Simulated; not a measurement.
# Ti4O6, r2SCAN +U: a self-consistent calculation at fixed positions

Program: an electronic-structure code (development build), plane waves with its own PAW datasets. The cell matches entry 1010582 of the Crystallography Open Database, at 1.000 times its volume per atom.

## Input

Lengths are in Å, energies in eV and positions fractional. Keys for the starting density, mixing and convergence are left out.

```yaml
crystal:
  lattice:
    - [5.42, 0.0, 0.0]
    - [2.96542, 4.53682, 0.0]
    - [2.96542, 1.6044, 4.24365]
  atoms:
    - { symbol: Ti, position: [0.1, 0.1, 0.1], spin: 1.0 }
    - { symbol: Ti, position: [0.4, 0.4, 0.4], spin: 1.0 }
    - { symbol: Ti, position: [0.9, 0.9, 0.9], spin: 1.0 }
    - { symbol: Ti, position: [0.6, 0.6, 0.6], spin: 1.0 }
    - { symbol: O, position: [0.7, 0.8, 0.25], spin: 0.0 }
    - { symbol: O, position: [0.25, 0.7, 0.8], spin: 0.0 }
    - { symbol: O, position: [0.8, 0.25, 0.7], spin: 0.0 }
    - { symbol: O, position: [0.3, 0.2, 0.75], spin: 0.0 }
    - { symbol: O, position: [0.75, 0.3, 0.2], spin: 0.0 }
    - { symbol: O, position: [0.2, 0.75, 0.3], spin: 0.0 }
kpoints:
  mp_grid: { grid: [4, 4, 4], shift: [0.5, 0.5, 0.5] }
magnetization:
  spin_polarized: true
scf:
  occupations: { method: methfessel_paxton, width: 0.0794 }
hamiltonian:
  pseudopotentials: { kind: paw }
  xc: r2scan
  hubbard:
    projectors: all-electron-ortho-atomic
    sites: [{ species: Ti, l: d, u_eff: 3.71 }]
basis:
  ecutwfc: 500
```

## Result

- Free energy: -13400.5603 eV per cell, -1340.0560 eV per atom (its zero depends on the PAW datasets)
- Energy extrapolated to zero smearing: -13400.5603 eV per cell
- Valence electrons: 84
- k-points at the start of the run: 32 (the crystal's symmetry wasn't imposed)
- Spin: collinear
- Total spin moment of the cell: about 0.0 μB

Electrons near each atom are the smooth valence density's integral over a sphere (radii in Å: Ti 1.40, O 0.95). The spheres may overlap, only waves up to 11 Å⁻¹ are summed, and the values aren't ionic charges. The spin moments are the program's own, from other spheres that don't overlap.

| Atom | Electrons | Spin moment, μB |
|---|---|---|
| Ti 1 | 15.59 | -0.23 |
| Ti 2 | 15.59 | 0.23 |
| Ti 3 | 15.59 | 0.23 |
| Ti 4 | 15.59 | -0.23 |
| O 5 | 6.45 | 0.00 |
| O 6 | 6.45 | 0.00 |
| O 7 | 6.45 | 0.00 |
| O 8 | 6.45 | 0.00 |
| O 9 | 6.45 | 0.00 |
| O 10 | 6.45 | 0.00 |

Long-wave Fourier components of the smooth valence density, as its integral over the cell times exp(-iG·r), in electrons:

| h k l | d, Å | Re | Im |
|---|---|---|---|
| 0 1 1 | 3.732 | 19.7 | 0.00 |
| 1 0 1 | 3.732 | 19.7 | 0.00 |
| 1 1 0 | 3.732 | 19.7 | 0.00 |
| 1 2 1 | 2.704 | -29.3 | 0.00 |
| 2 1 1 | 2.704 | -29.3 | 0.00 |
| 1 1 2 | 2.704 | -29.3 | 0.00 |
| 1 -1 0 | 2.579 | 17.1 | 0.00 |
| 0 1 -1 | 2.579 | 17.1 | 0.00 |
| 1 0 -1 | 2.579 | 17.1 | 0.00 |
| 2 2 2 | 2.264 | -40.5 | 0.00 |
| 0 2 1 | 2.241 | 8.76 | 0.00 |
| 1 2 0 | 2.241 | -8.76 | 0.00 |
| 2 0 1 | 2.241 | -8.76 | 0.00 |
| 2 1 0 | 2.241 | 8.76 | 0.00 |

This state isn't known to be the ground state.
